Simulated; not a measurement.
# Mg3Tl3W3, a composed functional: a self-consistent calculation at fixed positions

Program: an electronic-structure code (development build), plane waves with its own PAW datasets. The cell is a known structure type with other elements put in, then strained and with its atoms displaced. It was generated, and needn't be a real material.

## Input

Lengths are in Å, energies in eV and positions fractional. Keys for the starting density, mixing and convergence are left out.

```yaml
crystal:
  lattice:
    - [3.699749, 6.407662, -0.00046]
    - [-3.700755, 6.408243, -0.000282]
    - [-0.000109, -0.000262, 4.528895]
  atoms:
    - { symbol: Mg, position: [0.743736, 0.242477, 0.510916] }
    - { symbol: Mg, position: [0.257127, 0.982356, 0.500149] }
    - { symbol: Mg, position: [0.994323, 0.791186, 0.488335] }
    - { symbol: Tl, position: [0.010729, 0.980235, 0.961314] }
    - { symbol: Tl, position: [0.685847, 0.674698, 0.490838] }
    - { symbol: Tl, position: [0.348883, 0.318957, 0.547181] }
    - { symbol: W, position: [0.416502, 0.595532, 0.997651] }
    - { symbol: W, position: [0.576156, 0.018999, 0.977405] }
    - { symbol: W, position: [0.002339, 0.445912, 0.008169] }
kpoints:
  mp_grid: { grid: [3, 3, 4], shift: [0.0, 0.0, 0.5] }
magnetization:
  spin_polarized: false
scf:
  occupations: { method: cold, width: 0.0447 }
  lower_state_search: "off"
hamiltonian:
  pseudopotentials: { kind: paw }
  xc: { exchange: b88, correlation: pbe }
basis:
  ecutwfc: 420
```

## Result

- Free energy: -71492.1994 eV per cell, -7943.5777 eV per atom (its zero depends on the PAW datasets)
- Energy extrapolated to zero smearing: -71492.1986 eV per cell
- Valence electrons: 111
- k-points at the start of the run: 18
- Spin: not polarised

Electrons near each atom are the smooth valence density's integral over a sphere (radii in Å: Mg 1.40, Tl 1.40, W 1.40). The spheres may overlap, only waves up to 11 Å⁻¹ are summed, and the values aren't ionic charges.

| Atom | Electrons |
|---|---|
| Mg 1 | 8.90 |
| Mg 2 | 8.90 |
| Mg 3 | 9.00 |
| Tl 4 | 11.51 |
| Tl 5 | 11.38 |
| Tl 6 | 11.43 |
| W 7 | 11.86 |
| W 8 | 11.92 |
| W 9 | 11.84 |

Long-wave Fourier components of the smooth valence density, as its integral over the cell times exp(-iG·r), in electrons:

| h k l | d, Å | Re | Im |
|---|---|---|---|
| 0 1 0 | 6.409 | 3.71 | 3.26 |
| 1 0 0 | 6.408 | -0.53 | 0.10 |
| 1 1 0 | 6.408 | 0.76 | 4.36 |
| 0 0 1 | 4.529 | -3.40 | 5.65 |
| 1 -1 0 | 3.700 | 5.29 | -4.47 |
| 1 2 0 | 3.700 | 13.8 | 5.67 |
| 2 1 0 | 3.700 | 5.24 | -2.76 |
| 0 1 -1 | 3.699 | -5.05 | -1.48 |
| 1 0 -1 | 3.699 | 0.93 | -1.00 |
| 0 1 1 | 3.699 | 1.78 | 3.96 |
| 1 1 -1 | 3.699 | 3.76 | -0.15 |
| 1 0 1 | 3.698 | 4.00 | -4.04 |
| 1 1 1 | 3.698 | -2.17 | 1.95 |
| 0 2 0 | 3.205 | 7.95 | 1.75 |

This state isn't known to be the ground state.
